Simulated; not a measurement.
# CdTlS2CsHgF3, PBE: a self-consistent calculation at fixed positions

Program: an electronic-structure code (development build), plane waves with its own PAW datasets. The cell is a stack of two films. It was generated, and needn't be a real material.

## Input

Lengths are in Å, energies in eV and positions fractional. Keys for the starting density, mixing and convergence are left out.

```yaml
crystal:
  lattice:
    - [4.12377, -0.012013, -0.016293]
    - [-0.019409, 6.639958, -0.014589]
    - [-0.02733, -0.015146, 6.90642]
  atoms:
    - { symbol: Cd, position: [0.837748, 0.517806, 0.353929] }
    - { symbol: Tl, position: [0.846222, 0.040374, 0.349632] }
    - { symbol: S, position: [0.851134, 0.76121, 0.069849] }
    - { symbol: S, position: [0.327858, 0.285322, 0.206802] }
    - { symbol: Cs, position: [0.387653, 0.774556, 0.569328] }
    - { symbol: Hg, position: [0.887878, 0.270752, 0.568075] }
    - { symbol: F, position: [0.873471, 0.025124, 0.820477] }
    - { symbol: F, position: [0.875137, 0.522979, 0.820786] }
    - { symbol: F, position: [0.38899, 0.27354, 0.570818] }
kpoints:
  mp_grid: { grid: [5, 3, 3], shift: [0.5, 0.5, 0.5] }
magnetization:
  spin_polarized: false
scf:
  occupations: { method: fermi_dirac, width: 0.0282 }
  lower_state_search: "off"
hamiltonian:
  pseudopotentials: { kind: paw }
  xc: pbe
basis:
  ecutwfc: 420
```

## Result

- Free energy: -43402.7456 eV per cell, -4822.5273 eV per atom (its zero depends on the PAW datasets)
- Energy extrapolated to zero smearing: -43402.7357 eV per cell
- Valence electrons: 95
- k-points at the start of the run: 23
- Spin: not polarised

Electrons near each atom are the smooth valence density's integral over a sphere (radii in Å: Cd 1.40, Tl 1.40, S 1.32, Cs 1.40, Hg 1.40, F 0.96). The spheres may overlap, only waves up to 11 Å⁻¹ are summed, and the values aren't ionic charges.

| Atom | Electrons |
|---|---|
| Cd 1 | 19.14 |
| Tl 2 | 11.83 |
| S 3 | 5.01 |
| S 4 | 5.16 |
| Cs 5 | 6.75 |
| Hg 6 | 19.38 |
| F 7 | 6.60 |
| F 8 | 6.59 |
| F 9 | 6.76 |

Long-wave Fourier components of the smooth valence density, as its integral over the cell times exp(-iG·r), in electrons:

| h k l | d, Å | Re | Im |
|---|---|---|---|
| 0 0 1 | 6.906 | -34.4 | -5.28 |
| 0 1 0 | 6.640 | -10.3 | -18.3 |
| 0 1 -1 | 4.797 | 2.11 | 13.0 |
| 0 1 1 | 4.776 | 11.0 | 23.8 |
| 1 0 0 | 4.124 | 25.8 | 32.1 |
| 1 0 -1 | 3.553 | -10.6 | -8.61 |
| 1 0 1 | 3.528 | -0.56 | -9.51 |
| 1 -1 0 | 3.512 | -6.65 | -0.28 |
| 1 1 0 | 3.494 | -1.36 | -12.1 |
| 0 0 2 | 3.453 | 0.85 | 8.98 |
| 0 2 0 | 3.320 | 4.03 | -2.33 |
| 1 -1 -1 | 3.136 | 20.7 | -0.10 |
| 1 1 -1 | 3.129 | -6.88 | 6.22 |
| 1 -1 1 | 3.125 | 3.22 | -8.41 |

This state isn't known to be the ground state.
